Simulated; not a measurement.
# As3B2Rb6, a composed functional: a self-consistent calculation at fixed positions

Program: an electronic-structure code (development build), plane waves with its own PAW datasets. The cell is a crystal's, with a point defect. It was generated, and needn't be a real material.

## Input

Lengths are in Å, energies in eV and positions fractional. Keys for the starting density, mixing and convergence are left out.

```yaml
crystal:
  lattice:
    - [4.776228, 4.565671, 0.053084]
    - [4.798794, -4.589023, -0.041529]
    - [3.389544, -0.098506, -8.757232]
  atoms:
    - { symbol: As, position: [0.091718, 0.66088, 0.644857] }
    - { symbol: As, position: [0.340416, 0.896909, 0.859904] }
    - { symbol: As, position: [0.905284, 0.34859, 0.350614] }
    - { symbol: B, position: [0.224346, 0.78543, 0.740813] }
    - { symbol: B, position: [0.771165, 0.227012, 0.259372] }
    - { symbol: Rb, position: [0.141382, 0.838847, 0.26127] }
    - { symbol: Rb, position: [0.858614, 0.170239, 0.741706] }
    - { symbol: Rb, position: [0.350543, 0.233604, 0.510282] }
    - { symbol: Rb, position: [0.77805, 0.653514, 0.969528] }
    - { symbol: Rb, position: [0.64925, 0.74756, 0.492869] }
    - { symbol: Rb, position: [0.246321, 0.344267, 0.026308] }
kpoints:
  mp_grid: { grid: [3, 3, 2], shift: [0.5, 0.0, 0.0] }
magnetization:
  spin_polarized: false
scf:
  occupations: { method: fermi_dirac }
  lower_state_search: "off"
hamiltonian:
  pseudopotentials: { kind: paw }
  xc: { exchange: r2scan, correlation: pbesol }
basis:
  ecutwfc: 500
```

## Result

- Free energy: -34634.6919 eV per cell, -3148.6084 eV per atom (its zero depends on the PAW datasets)
- Energy extrapolated to zero smearing: -34634.6026 eV per cell
- Valence electrons: 105
- k-points at the start of the run: 10
- Spin: not polarised

Electrons near each atom are the smooth valence density's integral over a sphere (radii in Å: As 1.40, B 1.15, Rb 1.40). The spheres may overlap, only waves up to 11 Å⁻¹ are summed, and the values aren't ionic charges.

| Atom | Electrons |
|---|---|
| As 1 | 14.48 |
| As 2 | 14.38 |
| As 3 | 14.51 |
| B 4 | 3.22 |
| B 5 | 2.82 |
| Rb 6 | 7.48 |
| Rb 7 | 7.48 |
| Rb 8 | 7.50 |
| Rb 9 | 7.50 |
| Rb 10 | 7.49 |
| Rb 11 | 7.49 |

Long-wave Fourier components of the smooth valence density, as its integral over the cell times exp(-iG·r), in electrons:

| h k l | d, Å | Re | Im |
|---|---|---|---|
| 0 0 1 | 8.760 | -9.70 | 11.1 |
| 1 0 0 | 6.402 | 18.3 | -11.4 |
| 0 1 0 | 6.384 | -3.51 | 8.35 |
| 0 1 1 | 5.992 | -11.5 | 13.2 |
| 1 0 1 | 5.898 | 3.99 | -12.7 |
| 1 1 1 | 4.727 | -8.23 | -6.47 |
| 1 0 -1 | 4.657 | -21.8 | -1.67 |
| 0 1 -1 | 4.599 | 24.8 | -4.00 |
| 1 -1 0 | 4.577 | -24.7 | -6.89 |
| 1 1 0 | 4.467 | -3.52 | -12.5 |
| 0 0 2 | 4.380 | -2.18 | 12.1 |
| 0 1 2 | 4.180 | -3.47 | 8.27 |
| 1 0 2 | 4.111 | -24.5 | -4.96 |
| 1 -1 -1 | 4.091 | 3.30 | 6.21 |

This state isn't known to be the ground state.
